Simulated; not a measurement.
# Si2S2Hf2N4, a composed functional: a self-consistent calculation at fixed positions

Program: an electronic-structure code (development build), plane waves with its own PAW datasets. The cell is a stack of two films. It was generated, and needn't be a real material.

## Input

Lengths are in Å, energies in eV and positions fractional. Keys for the starting density, mixing and convergence are left out.

```yaml
crystal:
  lattice:
    - [3.168306, -0.01999, -0.028328]
    - [0.023838, -3.852564, -0.111628]
    - [-0.108704, 0.359214, 12.473964]
  atoms:
    - { symbol: Si, position: [0.407513, 0.571458, 0.41612] }
    - { symbol: Si, position: [0.018328, 0.030083, 0.412425] }
    - { symbol: S, position: [0.974105, 0.527159, 0.173174] }
    - { symbol: S, position: [0.482038, 0.016444, 0.030516] }
    - { symbol: Hf, position: [0.907388, 0.505843, 0.56749] }
    - { symbol: Hf, position: [0.467815, 0.024601, 0.245417] }
    - { symbol: "N", position: [0.86409, 0.52706, 0.721609] }
    - { symbol: "N", position: [0.797443, 0.012345, 0.894133] }
    - { symbol: "N", position: [0.341122, 0.043489, 0.700648] }
    - { symbol: "N", position: [0.328772, 0.530875, 0.89441] }
kpoints:
  mp_grid: { grid: [6, 5, 2], shift: [0.0, 0.5, 0.0] }
magnetization:
  spin_polarized: false
scf:
  occupations: { method: cold, width: 0.0636 }
  lower_state_search: "off"
hamiltonian:
  pseudopotentials: { kind: paw }
  xc: { exchange: { rpbe: 0.55, slater: 0.45 }, correlation: pbe }
basis:
  ecutwfc: 420
```

## Result

- Free energy: -35656.7620 eV per cell, -3565.6762 eV per atom (its zero depends on the PAW datasets)
- Energy extrapolated to zero smearing: -35656.7634 eV per cell
- Valence electrons: 92
- k-points at the start of the run: 32
- Spin: not polarised

Electrons near each atom are the smooth valence density's integral over a sphere (radii in Å: Si 1.40, S 1.32, Hf 1.40, N 1.02). The spheres may overlap, only waves up to 11 Å⁻¹ are summed, and the values aren't ionic charges.

| Atom | Electrons |
|---|---|
| Si 1 | 3.97 |
| Si 2 | 3.93 |
| S 3 | 5.38 |
| S 4 | 5.06 |
| Hf 5 | 24.45 |
| Hf 6 | 24.18 |
| N 7 | 4.42 |
| N 8 | 4.15 |
| N 9 | 4.10 |
| N 10 | 4.00 |

Long-wave Fourier components of the smooth valence density, as its integral over the cell times exp(-iG·r), in electrons:

| h k l | d, Å | Re | Im |
|---|---|---|---|
| 0 0 1 | 12.457 | -15.1 | -9.29 |
| 0 0 2 | 6.229 | -9.11 | -14.8 |
| 0 0 3 | 4.152 | -6.36 | 35.7 |
| 0 1 0 | 3.848 | -0.32 | -1.53 |
| 0 1 -1 | 3.737 | 22.2 | 24.7 |
| 0 1 1 | 3.618 | 16.8 | -25.7 |
| 0 1 -2 | 3.361 | -25.5 | -10.6 |
| 0 1 2 | 3.192 | -25.6 | 16.5 |
| 1 0 0 | 3.168 | -2.35 | 5.54 |
| 0 0 4 | 3.114 | 13.1 | -4.71 |
| 1 0 -1 | 3.083 | -8.05 | -29.2 |
| 1 0 1 | 3.058 | -23.2 | 13.6 |
| 0 1 -3 | 2.907 | 7.12 | -0.92 |
| 1 0 -2 | 2.843 | 15.0 | 19.2 |

This state isn't known to be the ground state.
